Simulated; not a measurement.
# Ca2Al2F10, r2SCAN: a self-consistent calculation at fixed positions

Program: an electronic-structure code (development build), plane waves with its own PAW datasets. The cell matches entry 1000300 of the Crystallography Open Database, at 1.021 times its volume per atom.

## Input

Lengths are in Å, energies in eV and positions fractional. Keys for the starting density, mixing and convergence are left out.

```yaml
crystal:
  lattice:
    - [4.386456, 3.180584, 0.0]
    - [4.386456, -3.180584, 0.0]
    - [3.132218, 0.0, -6.704844]
  atoms:
    - { symbol: Ca, position: [0.5424, 0.4576, 0.75] }
    - { symbol: Ca, position: [0.4576, 0.5424, 0.25] }
    - { symbol: Al, position: [0.0, 0.0, 0.0] }
    - { symbol: Al, position: [0.0, 0.0, 0.5] }
    - { symbol: F, position: [0.9422, 0.0578, 0.75] }
    - { symbol: F, position: [0.0578, 0.9422, 0.25] }
    - { symbol: F, position: [0.7283, 0.2945, 0.0263] }
    - { symbol: F, position: [0.7055, 0.2717, 0.4737] }
    - { symbol: F, position: [0.2717, 0.7055, 0.9737] }
    - { symbol: F, position: [0.2945, 0.7283, 0.5263] }
    - { symbol: F, position: [0.7611, 0.7967, 0.113] }
    - { symbol: F, position: [0.2033, 0.2389, 0.387] }
    - { symbol: F, position: [0.2389, 0.2033, 0.887] }
    - { symbol: F, position: [0.7967, 0.7611, 0.613] }
kpoints:
  mp_grid: { grid: [4, 4, 3], shift: [0.5, 0.5, 0.0] }
magnetization:
  spin_polarized: false
scf:
  occupations: { method: cold, width: 0.0537 }
  lower_state_search: "off"
hamiltonian:
  pseudopotentials: { kind: paw }
  xc: r2scan
basis:
  ecutwfc: 500
```

## Result

- Free energy: -12849.0558 eV per cell, -917.7897 eV per atom (its zero depends on the PAW datasets)
- Energy extrapolated to zero smearing: -12849.0558 eV per cell
- Valence electrons: 96
- k-points at the start of the run: 16
- Spin: not polarised

Electrons near each atom are the smooth valence density's integral over a sphere (radii in Å: Ca 1.40, Al 1.40, F 0.96). The spheres may overlap, only waves up to 11 Å⁻¹ are summed, and the values aren't ionic charges.

| Atom | Electrons |
|---|---|
| Ca 1 | 8.49 |
| Ca 2 | 8.49 |
| Al 3 | 4.49 |
| Al 4 | 4.49 |
| F 5 | 6.82 |
| F 6 | 6.82 |
| F 7 | 6.81 |
| F 8 | 6.81 |
| F 9 | 6.81 |
| F 10 | 6.81 |
| F 11 | 6.81 |
| F 12 | 6.81 |
| F 13 | 6.81 |
| F 14 | 6.81 |

Long-wave Fourier components of the smooth valence density, as its integral over the cell times exp(-iG·r), in electrons:

| h k l | d, Å | Re | Im |
|---|---|---|---|
| 0 1 0 | 4.966 | -0.45 | 0.00 |
| 1 0 0 | 4.966 | -0.45 | 0.00 |
| 0 1 1 | 4.617 | 4.28 | 0.00 |
| 1 0 1 | 4.617 | -4.28 | 0.00 |
| 1 1 0 | 3.974 | 28.7 | 0.00 |
| 0 1 -1 | 3.565 | -3.09 | 0.00 |
| 1 0 -1 | 3.565 | 3.09 | 0.00 |
| 1 1 2 | 3.357 | 3.06 | 0.00 |
| 0 0 2 | 3.352 | 2.94 | 0.00 |
| 0 1 2 | 3.198 | 20.1 | 0.00 |
| 1 0 2 | 3.198 | 20.1 | 0.00 |
| 1 -1 0 | 3.181 | 20.9 | 0.00 |
| 1 -1 1 | 2.874 | 0.04 | 0.00 |
| 1 -1 -1 | 2.874 | -0.04 | 0.00 |

This state isn't known to be the ground state.
